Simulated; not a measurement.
# MnBr, a composed functional: a self-consistent calculation at fixed positions

Program: an electronic-structure code (development build), plane waves with its own PAW datasets. The cell is a known structure type with other elements put in, at an estimated volume. It was generated, and needn't be a real material.

## Input

Lengths are in Å, energies in eV and positions fractional. Keys for the starting density, mixing and convergence are left out.

```yaml
crystal:
  lattice:
    - [0.0, 2.874768, 2.874768]
    - [2.874768, 0.0, 2.874768]
    - [2.874768, 2.874768, 0.0]
  atoms:
    - { symbol: Mn, position: [0.0, 0.0, 0.0] }
    - { symbol: Br, position: [0.5, 0.5, 0.5] }
kpoints:
  mp_grid: { grid: [5, 5, 5], shift: [0.0, 0.0, 0.0] }
magnetization:
  spin_polarized: false
scf:
  occupations: { method: methfessel_paxton, width: 0.0677 }
  lower_state_search: "off"
hamiltonian:
  pseudopotentials: { kind: paw }
  xc: { exchange: r2scan, correlation: pbesol }
basis:
  ecutwfc: 500
```

## Result

- Free energy: -6704.3148 eV per cell, -3352.1574 eV per atom (its zero depends on the PAW datasets)
- Energy extrapolated to zero smearing: -6704.3156 eV per cell
- Valence electrons: 22
- k-points at the start of the run: 10
- Spin: not polarised

Electrons near each atom are the smooth valence density's integral over a sphere (radii in Å: Mn 1.40, Br 1.40). The spheres may overlap, only waves up to 11 Å⁻¹ are summed, and the values aren't ionic charges.

| Atom | Electrons |
|---|---|
| Mn 1 | 13.89 |
| Br 2 | 6.12 |

Long-wave Fourier components of the smooth valence density, as its integral over the cell times exp(-iG·r), in electrons:

| h k l | d, Å | Re | Im |
|---|---|---|---|
| 0 0 1 | 3.320 | 7.68 | 0.00 |
| 0 1 0 | 3.320 | 7.68 | 0.00 |
| 1 0 0 | 3.320 | 7.68 | 0.00 |
| 1 1 1 | 3.320 | 7.68 | 0.00 |
| 0 1 1 | 2.875 | 12.8 | 0.00 |
| 1 0 1 | 2.875 | 12.8 | 0.00 |
| 1 1 0 | 2.875 | 12.8 | 0.00 |
| 0 1 -1 | 2.033 | 8.69 | 0.00 |
| 1 0 -1 | 2.033 | 8.69 | 0.00 |
| 1 1 2 | 2.033 | 8.69 | 0.00 |
| 1 2 1 | 2.033 | 8.69 | 0.00 |
| 1 -1 0 | 2.033 | 8.69 | 0.00 |
| 2 1 1 | 2.033 | 8.69 | 0.00 |
| 0 1 2 | 1.734 | 6.34 | 0.00 |

This state isn't known to be the ground state.
